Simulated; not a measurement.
# Tl4Si2P4, r2SCAN: a self-consistent calculation at fixed positions

Program: an electronic-structure code (development build), plane waves with its own PAW datasets. The cell is a known structure type with other elements put in, at an estimated volume. It was generated, and needn't be a real material.

## Input

Lengths are in Å, energies in eV and positions fractional. Keys for the starting density, mixing and convergence are left out.

```yaml
crystal:
  lattice:
    - [0.0, 0.0, 5.620676]
    - [6.407625, -3.384561, 2.810338]
    - [6.407625, 3.384561, -2.810338]
  atoms:
    - { symbol: Tl, position: [0.3364, 0.0147, 0.6875] }
    - { symbol: Tl, position: [0.6636, 0.9853, 0.3125] }
    - { symbol: Tl, position: [0.1636, 0.6875, 0.0147] }
    - { symbol: Tl, position: [0.8364, 0.3125, 0.9853] }
    - { symbol: Si, position: [0.25, 0.5, 0.5] }
    - { symbol: Si, position: [0.75, 0.5, 0.5] }
    - { symbol: P, position: [0.348, 0.7393, 0.4353] }
    - { symbol: P, position: [0.652, 0.2607, 0.5647] }
    - { symbol: P, position: [0.152, 0.4353, 0.7393] }
    - { symbol: P, position: [0.848, 0.5647, 0.2607] }
kpoints:
  mp_grid: { grid: [4, 3, 3], shift: [0.5, 0.5, 0.5] }
magnetization:
  spin_polarized: false
scf:
  occupations: { method: methfessel_paxton, width: 0.1012 }
  lower_state_search: "off"
hamiltonian:
  pseudopotentials: { kind: paw }
  xc: r2scan
basis:
  ecutwfc: 500
```

## Result

- Free energy: -50147.0930 eV per cell, -5014.7093 eV per atom (its zero depends on the PAW datasets)
- Energy extrapolated to zero smearing: -50147.0929 eV per cell
- Valence electrons: 80
- k-points at the start of the run: 12
- Spin: not polarised

Electrons near each atom are the smooth valence density's integral over a sphere (radii in Å: Tl 1.40, Si 1.40, P 1.39). The spheres may overlap, only waves up to 11 Å⁻¹ are summed, and the values aren't ionic charges.

| Atom | Electrons |
|---|---|
| Tl 1 | 11.18 |
| Tl 2 | 11.18 |
| Tl 3 | 11.18 |
| Tl 4 | 11.18 |
| Si 5 | 4.66 |
| Si 6 | 4.66 |
| P 7 | 4.98 |
| P 8 | 4.98 |
| P 9 | 4.98 |
| P 10 | 4.98 |

Long-wave Fourier components of the smooth valence density, as its integral over the cell times exp(-iG·r), in electrons:

| h k l | d, Å | Re | Im |
|---|---|---|---|
| 0 1 1 | 6.408 | 0.45 | 0.00 |
| 0 0 1 | 5.985 | -0.37 | 0.00 |
| 0 1 0 | 5.985 | -0.37 | 0.00 |
| 0 1 2 | 3.613 | -18.8 | 0.00 |
| 0 2 1 | 3.613 | -18.8 | 0.00 |
| 1 0 -2 | 3.584 | 19.2 | 0.00 |
| 1 1 1 | 3.584 | 19.2 | 0.00 |
| 1 2 0 | 3.584 | -19.2 | 0.00 |
| 1 -1 -1 | 3.584 | -19.2 | 0.00 |
| 0 1 -1 | 3.385 | -14.5 | 0.00 |
| 0 2 2 | 3.204 | -26.6 | 0.00 |
| 0 0 2 | 2.993 | 4.79 | 0.00 |
| 0 2 0 | 2.993 | 4.79 | 0.00 |
| 1 0 1 | 2.828 | 21.7 | 0.00 |

This state isn't known to be the ground state.
